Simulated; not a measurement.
# Yb2Si4, PBE +U: a self-consistent calculation at fixed positions

Program: an electronic-structure code (development build), plane waves with its own PAW datasets. The cell matches entry 1541295 of the Crystallography Open Database, at 1.036 times its volume per atom.

## Input

Lengths are in Å, energies in eV and positions fractional. Keys for the starting density, mixing and convergence are left out.

```yaml
crystal:
  lattice:
    - [1.90341303, 3.29680709, 0.0]
    - [5.71023908, -3.29680709, 0.0]
    - [0.0, 0.0, 4.14086823]
  atoms:
    - { symbol: Yb, position: [0.0, 0.0, 0.0] }
    - { symbol: Yb, position: [0.5, 0.5, 0.0] }
    - { symbol: Si, position: [0.0, 0.3333, 0.5] }
    - { symbol: Si, position: [0.5, 0.8333, 0.5] }
    - { symbol: Si, position: [0.49995, 0.16665, 0.5] }
    - { symbol: Si, position: [0.99995, 0.66665, 0.5] }
kpoints:
  mp_grid: { grid: [5, 3, 4], shift: [0.0, 0.0, 0.0] }
magnetization:
  spin_polarized: false
scf:
  occupations: { method: tetrahedron }
hamiltonian:
  pseudopotentials: { kind: paw }
  xc: pbe
  hubbard:
    projectors: all-electron-ortho-atomic
    sites: [{ species: Yb, l: f, u_eff: 3.28 }]
basis:
  ecutwfc: 420
```

## Result

- Free energy: -30134.4874 eV per cell, -5022.4146 eV per atom (its zero depends on the PAW datasets)
- Valence electrons: 64
- k-points at the start of the run: 24
- Spin: not polarised

Electrons near each atom are the smooth valence density's integral over a sphere (radii in Å: Yb 1.40, Si 1.40). The spheres may overlap, only waves up to 11 Å⁻¹ are summed, and the values aren't ionic charges.

| Atom | Electrons |
|---|---|
| Yb 1 | 22.24 |
| Yb 2 | 22.24 |
| Si 3 | 3.95 |
| Si 4 | 3.95 |
| Si 5 | 3.95 |
| Si 6 | 3.95 |

Eigenvalues of the Hubbard occupation matrices (for one spin):

- Yb 1 4f: 0.97 0.97 0.99 0.99 0.99 0.99 0.99
- Yb 2 4f: 0.97 0.97 0.99 0.99 0.99 0.99 0.99

Long-wave Fourier components of the smooth valence density, as its integral over the cell times exp(-iG·r), in electrons:

| h k l | d, Å | Re | Im |
|---|---|---|---|
| 0 0 1 | 4.141 | 30.3 | 0.00 |
| 1 1 0 | 3.297 | 31.9 | 0.00 |
| 0 2 0 | 3.297 | 31.9 | 0.00 |
| 1 -1 0 | 3.297 | 31.9 | 0.00 |
| 1 1 1 | 2.579 | 31.1 | 0.00 |
| 1 1 -1 | 2.579 | 31.1 | 0.00 |
| 0 2 1 | 2.579 | 31.1 | 0.00 |
| 0 2 -1 | 2.579 | 31.1 | 0.00 |
| 1 -1 1 | 2.579 | 31.1 | 0.00 |
| 1 -1 -1 | 2.579 | 31.1 | 0.00 |
| 0 0 2 | 2.070 | 25.1 | 0.00 |
| 1 3 0 | 1.903 | 22.3 | 0.00 |
| 2 0 0 | 1.903 | 22.3 | 0.00 |
| 1 -3 0 | 1.903 | 22.3 | 0.00 |

This state isn't known to be the ground state.
